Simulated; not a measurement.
# Tl2GeSe3As, a composed functional: a self-consistent calculation at fixed positions

Program: an electronic-structure code (development build), plane waves with its own PAW datasets. The cell is a crystal's, with a point defect. It was generated, and needn't be a real material.

## Input

Lengths are in Å, energies in eV and positions fractional. Keys for the starting density, mixing and convergence are left out.

```yaml
crystal:
  lattice:
    - [5.027889, 2.848997, 2.277893]
    - [-4.932189, 2.858268, 2.066998]
    - [0.055879, -5.869679, 2.368129]
  atoms:
    - { symbol: Tl, position: [0.195091, 0.202194, 0.601668] }
    - { symbol: Tl, position: [0.601537, 0.214882, 0.187505] }
    - { symbol: Ge, position: [0.232913, 0.597652, 0.192006] }
    - { symbol: Se, position: [0.648837, 0.670218, 0.0421] }
    - { symbol: Se, position: [0.024821, 0.672789, 0.637612] }
    - { symbol: Se, position: [0.642088, 0.046409, 0.668623] }
    - { symbol: As, position: [0.779982, 0.770311, 0.745701] }
kpoints:
  mp_grid: { grid: [4, 4, 4], shift: [0.5, 0.5, 0.0] }
magnetization:
  spin_polarized: false
scf:
  occupations: { method: gaussian, width: 0.0668 }
  lower_state_search: "off"
hamiltonian:
  pseudopotentials: { kind: paw }
  xc: { exchange: r2scan, correlation: pbe }
basis:
  ecutwfc: 500
```

## Result

- Free energy: -48510.2645 eV per cell, -6930.0378 eV per atom (its zero depends on the PAW datasets)
- Energy extrapolated to zero smearing: -48510.2610 eV per cell
- Valence electrons: 103
- k-points at the start of the run: 32
- Spin: not polarised

Electrons near each atom are the smooth valence density's integral over a sphere (radii in Å: Tl 1.40, Ge 1.40, Se 1.40, As 1.40). The spheres may overlap, only waves up to 11 Å⁻¹ are summed, and the values aren't ionic charges.

| Atom | Electrons |
|---|---|
| Tl 1 | 11.18 |
| Tl 2 | 11.19 |
| Ge 3 | 12.33 |
| Se 4 | 15.00 |
| Se 5 | 15.41 |
| Se 6 | 15.10 |
| As 7 | 14.68 |

Long-wave Fourier components of the smooth valence density, as its integral over the cell times exp(-iG·r), in electrons:

| h k l | d, Å | Re | Im |
|---|---|---|---|
| 0 0 1 | 5.437 | -2.80 | 17.4 |
| 1 0 0 | 5.335 | -4.42 | 17.1 |
| 0 1 0 | 5.147 | -2.75 | 20.3 |
| 0 1 -1 | 5.019 | -1.55 | -6.96 |
| 1 0 -1 | 5.017 | -0.84 | -3.42 |
| 1 -1 0 | 4.976 | 1.34 | 0.63 |
| 1 -1 1 | 3.738 | 14.2 | 16.1 |
| 1 -1 -1 | 3.607 | 4.73 | -5.80 |
| 1 1 -1 | 3.578 | 14.7 | 14.2 |
| 1 0 1 | 3.191 | -29.5 | 21.0 |
| 0 1 1 | 3.109 | -20.4 | 24.4 |
| 1 1 0 | 3.080 | -20.1 | 24.5 |
| 0 1 -2 | 3.025 | -9.80 | -3.63 |
| 1 0 -2 | 2.989 | -2.65 | -3.31 |

This state isn't known to be the ground state.
